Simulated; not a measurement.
# CdTe, r2SCAN with spin-orbit coupling: a self-consistent calculation at fixed positions

Program: an electronic-structure code (development build), plane waves with its own PAW datasets. The cell matches entry 1010536 of the Crystallography Open Database, at 0.993 times its volume per atom.

## Input

Lengths are in Å, energies in eV and positions fractional. Keys for the starting density, mixing and convergence are left out.

```yaml
crystal:
  lattice:
    - [0.0, 3.197411, 3.197411]
    - [3.197411, 0.0, 3.197411]
    - [3.197411, 3.197411, 0.0]
  atoms:
    - { symbol: Cd, position: [0.0, 0.0, 0.0] }
    - { symbol: Te, position: [0.5, 0.5, 0.5] }
kpoints:
  mp_grid: { grid: [5, 5, 5], shift: [0.0, 0.0, 0.0] }
magnetization:
  noncollinear: true
  spin_orbit: true
scf:
  occupations: { method: fermi_dirac }
hamiltonian:
  pseudopotentials: { kind: paw_fr }
  xc: r2scan
basis:
  ecutwfc: 500
```

## Result

- Free energy: -15244.1626 eV per cell, -7622.0813 eV per atom (its zero depends on the PAW datasets)
- Energy extrapolated to zero smearing: -15244.1493 eV per cell
- Valence electrons: 36
- k-points at the start of the run: 10
- Spin: spinor wavefunctions, with every site's spin moment under 0.01 μB

Electrons near each atom are the smooth valence density's integral over a sphere (radii in Å: Cd 1.40, Te 1.40). The spheres may overlap, only waves up to 11 Å⁻¹ are summed, and the values aren't ionic charges.

| Atom | Electrons |
|---|---|
| Cd 1 | 18.47 |
| Te 2 | 14.06 |

Long-wave Fourier components of the smooth valence density, as its integral over the cell times exp(-iG·r), in electrons:

| h k l | d, Å | Re | Im |
|---|---|---|---|
| 0 1 0 | 3.692 | 4.07 | 0.00 |
| 1 0 0 | 3.692 | 4.07 | 0.00 |
| 0 0 1 | 3.692 | 4.07 | 0.00 |
| 1 1 1 | 3.692 | 4.07 | 0.00 |
| 0 1 1 | 3.197 | 23.9 | 0.00 |
| 1 0 1 | 3.197 | 23.9 | 0.00 |
| 1 1 0 | 3.197 | 23.9 | 0.00 |
| 0 1 -1 | 2.261 | 17.6 | 0.00 |
| 1 0 -1 | 2.261 | 17.6 | 0.00 |
| 1 -1 0 | 2.261 | 17.6 | 0.00 |
| 1 1 2 | 2.261 | 17.6 | 0.00 |
| 1 2 1 | 2.261 | 17.6 | 0.00 |
| 2 1 1 | 2.261 | 17.6 | 0.00 |
| 1 -1 1 | 1.928 | 3.24 | 0.00 |

This state isn't known to be the ground state.
